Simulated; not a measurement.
# Mn2Al2F10, PBE: a self-consistent calculation at fixed positions

Program: an electronic-structure code (development build), plane waves with its own PAW datasets. The cell is a slab in vacuum. It was generated, and needn't be a real material.

## Input

Lengths are in Å, energies in eV and positions fractional. Keys for the starting density, mixing and convergence are left out.

```yaml
crystal:
  lattice:
    - [5.214083, 0.0, 0.0]
    - [0.030535, 9.455871, 0.0]
    - [0.0, 0.0, 14.087917]
  atoms:
    - { symbol: Mn, position: [0.142433, 0.003327, 0.147704], spin: 4.5 }
    - { symbol: Mn, position: [0.173144, 0.492906, 0.153702], spin: 4.5 }
    - { symbol: Al, position: [0.664975, 0.755404, 0.083191] }
    - { symbol: Al, position: [0.62661, 0.252101, 0.227547] }
    - { symbol: F, position: [0.448719, 0.879887, 0.118685] }
    - { symbol: F, position: [0.888672, 0.37809, 0.191491] }
    - { symbol: F, position: [0.864441, 0.107394, 0.184604] }
    - { symbol: F, position: [0.44517, 0.626679, 0.100479] }
    - { symbol: F, position: [0.896312, 0.876813, 0.062778] }
    - { symbol: F, position: [0.152684, 0.372392, 0.012632] }
    - { symbol: F, position: [0.162928, 0.117957, 0.016978] }
    - { symbol: F, position: [0.885326, 0.605145, 0.039581] }
    - { symbol: F, position: [0.790949, 0.73035, 0.194345] }
    - { symbol: F, position: [0.475415, 0.248988, 0.105064] }
kpoints:
  mp_grid: { grid: [4, 2, 1], shift: [0.0, 0.0, 0.0] }
magnetization:
  spin_polarized: true
scf:
  occupations: { method: fermi_dirac }
hamiltonian:
  pseudopotentials: { kind: paw }
  xc: pbe
basis:
  ecutwfc: 420
```

## Result

- Free energy: -16957.5626 eV per cell, -1211.2545 eV per atom (its zero depends on the PAW datasets)
- Energy extrapolated to zero smearing: -16957.5229 eV per cell
- Valence electrons: 106
- k-points at the start of the run: 6
- Spin: collinear
- Total spin moment of the cell: about 8.0 μB

Electrons near each atom are the smooth valence density's integral over a sphere (radii in Å: Mn 1.40, Al 1.40, F 0.96). The spheres may overlap, only waves up to 11 Å⁻¹ are summed, and the values aren't ionic charges. The spin moments are the program's own, from other spheres that don't overlap.

| Atom | Electrons | Spin moment, μB |
|---|---|---|
| Mn 1 | 14.22 | 3.59 |
| Mn 2 | 13.83 | 3.83 |
| Al 3 | 5.32 | 0.00 |
| Al 4 | 2.38 | -0.09 |
| F 5 | 6.79 | 0.02 |
| F 6 | 6.74 | 0.01 |
| F 7 | 6.76 | 0.02 |
| F 8 | 6.79 | 0.02 |
| F 9 | 6.79 | 0.04 |
| F 10 | 6.44 | -0.43 |
| F 11 | 6.50 | -0.24 |
| F 12 | 6.68 | 0.02 |
| F 13 | 6.77 | 0.01 |
| F 14 | 6.62 | -0.07 |

Long-wave Fourier components of the smooth valence density, as its integral over the cell times exp(-iG·r), in electrons:

| h k l | d, Å | Re | Im |
|---|---|---|---|
| 0 0 1 | 14.088 | 70.9 | -65.5 |
| 0 1 0 | 9.456 | -0.44 | -0.99 |
| 0 1 1 | 7.851 | 0.23 | 0.21 |
| 0 1 -1 | 7.851 | -0.47 | 1.22 |
| 0 0 2 | 7.044 | 4.20 | -72.1 |
| 0 1 2 | 5.649 | 4.05 | -0.56 |
| 0 1 -2 | 5.649 | -4.98 | 3.50 |
| 1 0 0 | 5.214 | 21.6 | -11.0 |
| 1 0 1 | 4.890 | 10.9 | -24.2 |
| 1 0 -1 | 4.890 | 16.1 | -0.46 |
| 0 2 0 | 4.728 | 13.3 | -0.73 |
| 0 0 3 | 4.696 | -30.6 | -30.0 |
| 1 1 0 | 4.572 | -11.0 | -4.49 |
| 1 -1 0 | 4.560 | 13.1 | 5.14 |

This state isn't known to be the ground state.
